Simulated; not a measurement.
# CaNaS2, a composed functional: a self-consistent calculation at fixed positions

Program: an electronic-structure code (development build), plane waves with its own PAW datasets. The cell is a known structure type with other elements put in, then strained and with its atoms displaced. It was generated, and needn't be a real material.

## Input

Lengths are in Å, energies in eV and positions fractional. Keys for the starting density, mixing and convergence are left out.

```yaml
crystal:
  lattice:
    - [1.855567, 3.130029, -0.034976]
    - [-1.866322, 3.136238, 0.060829]
    - [-2.052191, 1.076996, 7.275778]
  atoms:
    - { symbol: Ca, position: [0.959184, 0.037243, 0.984517] }
    - { symbol: Na, position: [0.510571, 0.999828, 0.494546] }
    - { symbol: S, position: [0.282991, 0.457584, 0.809354] }
    - { symbol: S, position: [0.721214, 0.520515, 0.183319] }
kpoints:
  mp_grid: { grid: [4, 4, 2], shift: [0, 0, 0] }
magnetization:
  spin_polarized: false
scf:
  occupations: { method: fermi_dirac }
hamiltonian:
  pseudopotentials: { kind: paw }
  xc: { preset: r2scan0, exx: 0.208 }
basis:
  ecutwfc: 500
```

## Result

The hybrid ran on the mesh above. Its free energy and density were then corrected to a 6×6×3 mesh, by adding the change that an r2SCAN run showed between the two meshes.

- Free energy: -5124.7777 eV per cell, -1281.1944 eV per atom (its zero depends on the PAW datasets)
- Valence electrons: 31
- k-points at the start of the run: 20
- Spin: not polarised

Electrons near each atom are the smooth valence density's integral over a sphere (radii in Å: Ca 1.40, Na 1.40, S 1.32). The spheres may overlap, only waves up to 11 Å⁻¹ are summed, and the values aren't ionic charges.

| Atom | Electrons |
|---|---|
| Ca 1 | 9.02 |
| Na 2 | 8.17 |
| S 3 | 5.45 |
| S 4 | 5.33 |

Long-wave Fourier components of the smooth valence density, as its integral over the cell times exp(-iG·r), in electrons:

| h k l | d, Å | Re | Im |
|---|---|---|---|
| 0 0 1 | 7.216 | 4.56 | 0.68 |
| 0 0 2 | 3.608 | 8.50 | 1.55 |
| 0 1 1 | 3.190 | -2.09 | -1.19 |
| 1 0 0 | 3.141 | -2.23 | 1.95 |
| 1 1 0 | 3.097 | -0.94 | 0.60 |
| 1 0 -1 | 3.097 | 6.92 | 0.45 |
| 0 1 0 | 3.030 | 6.92 | -1.70 |
| 1 1 1 | 3.016 | 7.33 | 0.09 |
| 0 1 2 | 2.817 | 15.7 | 0.67 |
| 1 0 1 | 2.703 | 14.8 | 1.57 |
| 1 1 -1 | 2.702 | 15.5 | -0.87 |
| 1 0 -2 | 2.621 | -3.46 | 1.31 |
| 1 1 2 | 2.548 | -4.12 | 0.74 |
| 0 1 -1 | 2.516 | -3.67 | -1.44 |

This state isn't known to be the ground state.
